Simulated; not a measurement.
# CuKBr2O2, a composed functional: a self-consistent calculation at fixed positions

Program: an electronic-structure code (development build), plane waves with its own PAW datasets. The cell is a known structure type with other elements put in, at an estimated volume. It was generated, and needn't be a real material.

## Input

Lengths are in Å, energies in eV and positions fractional. Keys for the starting density, mixing and convergence are left out.

```yaml
crystal:
  lattice:
    - [0.0, 4.602518, 0.0]
    - [4.602518, 0.0, 0.0]
    - [2.3012585, 2.3012585, -5.7922377]
  atoms:
    - { symbol: Cu, position: [0.0, 0.0, 0.0], spin: 1.0 }
    - { symbol: K, position: [0.581, 0.581, 0.838] }
    - { symbol: Br, position: [0.266, 0.766, 0.468] }
    - { symbol: Br, position: [0.766, 0.266, 0.468] }
    - { symbol: O, position: [0.833, 0.833, 0.334] }
    - { symbol: O, position: [0.159, 0.159, 0.682] }
kpoints:
  mp_grid: { grid: [4, 4, 3], shift: [0, 0, 0] }
magnetization:
  spin_polarized: true
scf:
  occupations: { method: fermi_dirac }
hamiltonian:
  pseudopotentials: { kind: paw }
  xc: { exchange: pbe, correlation: pbe, exx: { coeff: 0.319 } }
basis:
  ecutwfc: 420
```

## Result

- Free energy: -14861.3764 eV per cell, -2476.8961 eV per atom (its zero depends on the PAW datasets)
- Energy extrapolated to zero smearing: -14861.3741 eV per cell
- Valence electrons: 54
- k-points at the start of the run: 17
- Spin: collinear
- Total spin moment of the cell: about 4.0 μB

Electrons near each atom are the smooth valence density's integral over a sphere (radii in Å: Cu 1.40, K 1.40, Br 1.40, O 0.95). The spheres may overlap, only waves up to 11 Å⁻¹ are summed, and the values aren't ionic charges. The spin moments are the program's own, from other spheres that don't overlap.

| Atom | Electrons | Spin moment, μB |
|---|---|---|
| Cu 1 | 18.76 | 0.13 |
| K 2 | 7.83 | 0.00 |
| Br 3 | 5.96 | 0.61 |
| Br 4 | 5.96 | 0.61 |
| O 5 | 5.39 | 1.12 |
| O 6 | 5.38 | 0.99 |

Long-wave Fourier components of the smooth valence density, as its integral over the cell times exp(-iG·r), in electrons:

| h k l | d, Å | Re | Im |
|---|---|---|---|
| 0 0 1 | 5.792 | 5.21 | 4.33 |
| 0 1 0 | 4.277 | 16.2 | 3.24 |
| 1 0 0 | 4.277 | 16.2 | 3.24 |
| 0 1 1 | 4.277 | 16.2 | -3.24 |
| 1 0 1 | 4.277 | 16.2 | -3.24 |
| 1 -1 0 | 3.255 | 23.1 | 0.00 |
| 1 1 1 | 3.255 | 23.1 | 0.00 |
| 0 1 2 | 2.958 | 5.75 | -4.32 |
| 0 1 -1 | 2.958 | 5.75 | 4.32 |
| 1 0 2 | 2.958 | 5.75 | -4.32 |
| 1 0 -1 | 2.958 | 5.75 | 4.32 |
| 0 0 2 | 2.896 | 12.0 | 6.82 |
| 1 -1 1 | 2.837 | 17.9 | 5.27 |
| 1 -1 -1 | 2.837 | 17.9 | -5.27 |

This state isn't known to be the ground state.
